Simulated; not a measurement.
# Cd2Se2, a composed functional: a self-consistent calculation at fixed positions

Program: an electronic-structure code (development build), plane waves with its own PAW datasets. The cell matches entry 9016056 of the Crystallography Open Database, at 0.975 times its volume per atom.

## Input

Lengths are in Å, energies in eV and positions fractional. Keys for the starting density, mixing and convergence are left out.

```yaml
crystal:
  lattice:
    - [4.26349239, 0.0, 0.0]
    - [-2.13174619, 3.69228953, 0.0]
    - [0.0, 0.0, 6.95210087]
  atoms:
    - { symbol: Cd, position: [0.33333, 0.66667, 0.0] }
    - { symbol: Cd, position: [0.66666, 0.33333, 0.5] }
    - { symbol: Se, position: [0.33333, 0.66667, 0.37679] }
    - { symbol: Se, position: [0.66666, 0.33333, 0.87679] }
kpoints:
  mp_grid: { grid: [5, 5, 3], shift: [0.0, 0.0, 0.0] }
magnetization:
  spin_polarized: false
scf:
  occupations: { method: fermi_dirac }
  lower_state_search: "off"
hamiltonian:
  pseudopotentials: { kind: paw }
  xc: { exchange: r2scan, correlation: pbe }
basis:
  ecutwfc: 500
```

## Result

- Free energy: -27494.1441 eV per cell, -6873.5360 eV per atom (its zero depends on the PAW datasets)
- Energy extrapolated to zero smearing: -27494.1441 eV per cell
- Valence electrons: 72
- k-points at the start of the run: 10
- Spin: not polarised

Electrons near each atom are the smooth valence density's integral over a sphere (radii in Å: Cd 1.40, Se 1.40). The spheres may overlap, only waves up to 11 Å⁻¹ are summed, and the values aren't ionic charges.

| Atom | Electrons |
|---|---|
| Cd 1 | 18.78 |
| Cd 2 | 18.78 |
| Se 3 | 15.21 |
| Se 4 | 15.21 |

Long-wave Fourier components of the smooth valence density, as its integral over the cell times exp(-iG·r), in electrons:

| h k l | d, Å | Re | Im |
|---|---|---|---|
| 0 1 0 | 3.692 | -27.4 | 0.00 |
| 1 0 0 | 3.692 | -27.4 | 0.00 |
| 1 -1 0 | 3.692 | -27.4 | 0.00 |
| 0 0 2 | 3.476 | 29.9 | 23.9 |
| 0 1 1 | 3.261 | 13.9 | 10.3 |
| 0 1 -1 | 3.261 | -13.9 | 10.3 |
| 1 0 1 | 3.261 | -13.9 | -10.3 |
| 1 0 -1 | 3.261 | 13.9 | -10.3 |
| 1 -1 1 | 3.261 | 13.9 | 10.3 |
| 1 -1 -1 | 3.261 | -13.9 | 10.3 |
| 0 1 2 | 2.531 | -12.1 | -9.60 |
| 0 1 -2 | 2.531 | -12.1 | 9.60 |
| 1 0 2 | 2.531 | -12.1 | -9.60 |
| 1 0 -2 | 2.531 | -12.1 | 9.60 |

This state isn't known to be the ground state.
